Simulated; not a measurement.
# K4Zr2, HSE06: a self-consistent calculation at fixed positions

Program: an electronic-structure code (development build), plane waves with its own PAW datasets. The cell is a known structure type with other elements put in, at an estimated volume, with no exact symmetry. It was generated, and needn't be a real material.

## Input

Lengths are in Å, energies in eV and positions fractional. Keys for the starting density, mixing and convergence are left out.

```yaml
crystal:
  lattice:
    - [3.39149023, 5.88914074, -0.07472559]
    - [3.41182942, -5.90089493, 0.11382038]
    - [-0.0412267, 0.11490997, -7.12134483]
  atoms:
    - { symbol: K, position: [0.646933, 0.345749, 0.761225] }
    - { symbol: K, position: [0.347662, 0.662428, 0.249404] }
    - { symbol: Zr, position: [0.355843, 0.693413, 0.76238] }
    - { symbol: Zr, position: [0.672118, 0.3558, 0.243102] }
    - { symbol: K, position: [0.002633, 0.002074, 0.982257] }
    - { symbol: K, position: [0.989263, 0.017672, 0.489121] }
kpoints:
  mp_grid: { grid: [2, 2, 2], shift: [0, 0, 0] }
magnetization:
  spin_polarized: false
scf:
  occupations: { method: fermi_dirac }
hamiltonian:
  pseudopotentials: { kind: paw }
  xc: hse06
basis:
  ecutwfc: 420
```

## Result

The hybrid ran on the mesh above. Its free energy and density were then corrected to a 3×3×3 mesh, by adding the change that a PBE run showed between the two meshes.

- Free energy: -14517.0604 eV per cell, -2419.5101 eV per atom (its zero depends on the PAW datasets)
- Valence electrons: 60
- k-points at the start of the run: 8
- Spin: not polarised

Electrons near each atom are the smooth valence density's integral over a sphere (radii in Å: K 1.40, Zr 1.40). The spheres may overlap, only waves up to 11 Å⁻¹ are summed, and the values aren't ionic charges.

| Atom | Electrons |
|---|---|
| K 1 | 7.85 |
| K 2 | 7.85 |
| Zr 3 | 9.71 |
| Zr 4 | 9.71 |
| K 5 | 7.83 |
| K 6 | 7.83 |

Long-wave Fourier components of the smooth valence density, as its integral over the cell times exp(-iG·r), in electrons:

| h k l | d, Å | Re | Im |
|---|---|---|---|
| 0 0 1 | 7.118 | 1.82 | 0.30 |
| 0 1 0 | 5.900 | -2.70 | 0.76 |
| 1 -1 0 | 5.893 | 0.40 | 0.46 |
| 1 0 0 | 5.884 | -4.52 | 1.16 |
| 1 -1 1 | 4.612 | -2.89 | -1.55 |
| 0 1 -1 | 4.602 | 2.60 | -1.66 |
| 1 0 1 | 4.549 | 2.32 | -1.49 |
| 1 0 -1 | 4.521 | -4.06 | 0.71 |
| 0 1 1 | 4.486 | -3.95 | 2.83 |
| 1 -1 -1 | 4.469 | 1.65 | -1.24 |
| 0 0 2 | 3.559 | -13.2 | 3.24 |
| 1 -2 0 | 3.407 | 34.4 | 5.26 |
| 1 1 0 | 3.401 | 34.9 | -3.66 |
| 2 -1 0 | 3.397 | 34.6 | 1.59 |

This state isn't known to be the ground state.
